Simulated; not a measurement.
# OBr3Li7, r2SCAN: a self-consistent calculation at fixed positions

Program: an electronic-structure code (development build), plane waves with its own PAW datasets. The cell is a crystal's, with a point defect. It was generated, and needn't be a real material.

## Input

Lengths are in Å, energies in eV and positions fractional. Keys for the starting density, mixing and convergence are left out.

```yaml
crystal:
  lattice:
    - [-0.031367, 3.901024, -0.000252]
    - [4.006973, -0.031367, 0.048127]
    - [1.858929, 1.935504, -10.883944]
  atoms:
    - { symbol: O, position: [0.0615, 0.084624, 0.82171] }
    - { symbol: Br, position: [0.282143, 0.347501, 0.374838] }
    - { symbol: Br, position: [0.707097, 0.648458, 0.614251] }
    - { symbol: Li, position: [0.543298, 0.058772, 0.803145] }
    - { symbol: Li, position: [0.1501, 0.5568, 0.813909] }
    - { symbol: Li, position: [0.375028, 0.981259, 0.174335] }
    - { symbol: Li, position: [0.899123, 0.423569, 0.194127] }
    - { symbol: Li, position: [0.969661, 0.996138, 0.002289] }
    - { symbol: Br, position: [0.503539, 0.493741, 0.005173] }
    - { symbol: Li, position: [0.158962, 0.227289, 0.635723] }
    - { symbol: Li, position: [0.832439, 0.842159, 0.368084] }
kpoints:
  mp_grid: { grid: [5, 5, 2], shift: [0.0, 0.5, 0.5] }
magnetization:
  spin_polarized: false
scf:
  occupations: { method: fermi_dirac, width: 0.1445 }
  lower_state_search: "off"
hamiltonian:
  pseudopotentials: { kind: paw }
  xc: r2scan
basis:
  ecutwfc: 500
```

## Result

- Free energy: -10394.9584 eV per cell, -944.9962 eV per atom (its zero depends on the PAW datasets)
- Energy extrapolated to zero smearing: -10394.9573 eV per cell
- Valence electrons: 48
- k-points at the start of the run: 25
- Spin: not polarised

Electrons near each atom are the smooth valence density's integral over a sphere (radii in Å: O 0.95, Br 1.40, Li 1.40). The spheres may overlap, only waves up to 11 Å⁻¹ are summed, and the values aren't ionic charges.

| Atom | Electrons |
|---|---|
| O 1 | 5.70 |
| Br 2 | 6.16 |
| Br 3 | 6.17 |
| Li 4 | 3.24 |
| Li 5 | 3.10 |
| Li 6 | 2.73 |
| Li 7 | 2.69 |
| Li 8 | 2.93 |
| Br 9 | 6.18 |
| Li 10 | 2.83 |
| Li 11 | 2.61 |

Long-wave Fourier components of the smooth valence density, as its integral over the cell times exp(-iG·r), in electrons:

| h k l | d, Å | Re | Im |
|---|---|---|---|
| 0 0 1 | 10.905 | 2.99 | 4.82 |
| 0 0 2 | 5.453 | -2.64 | 3.71 |
| 0 1 0 | 3.957 | -0.56 | -3.88 |
| 0 1 1 | 3.923 | 2.98 | 2.00 |
| 1 0 0 | 3.840 | 2.79 | -2.72 |
| 1 0 1 | 3.840 | -0.10 | 2.00 |
| 0 0 3 | 3.635 | 1.32 | -1.64 |
| 0 1 -1 | 3.544 | 2.39 | -4.52 |
| 0 1 2 | 3.474 | -0.98 | 6.25 |
| 1 0 -1 | 3.437 | -0.33 | -4.28 |
| 1 0 2 | 3.437 | 0.96 | 6.29 |
| 0 1 -2 | 2.986 | -6.86 | -0.98 |
| 0 1 3 | 2.916 | -8.08 | -0.25 |
| 1 0 -2 | 2.908 | -7.89 | -0.84 |

This state isn't known to be the ground state.
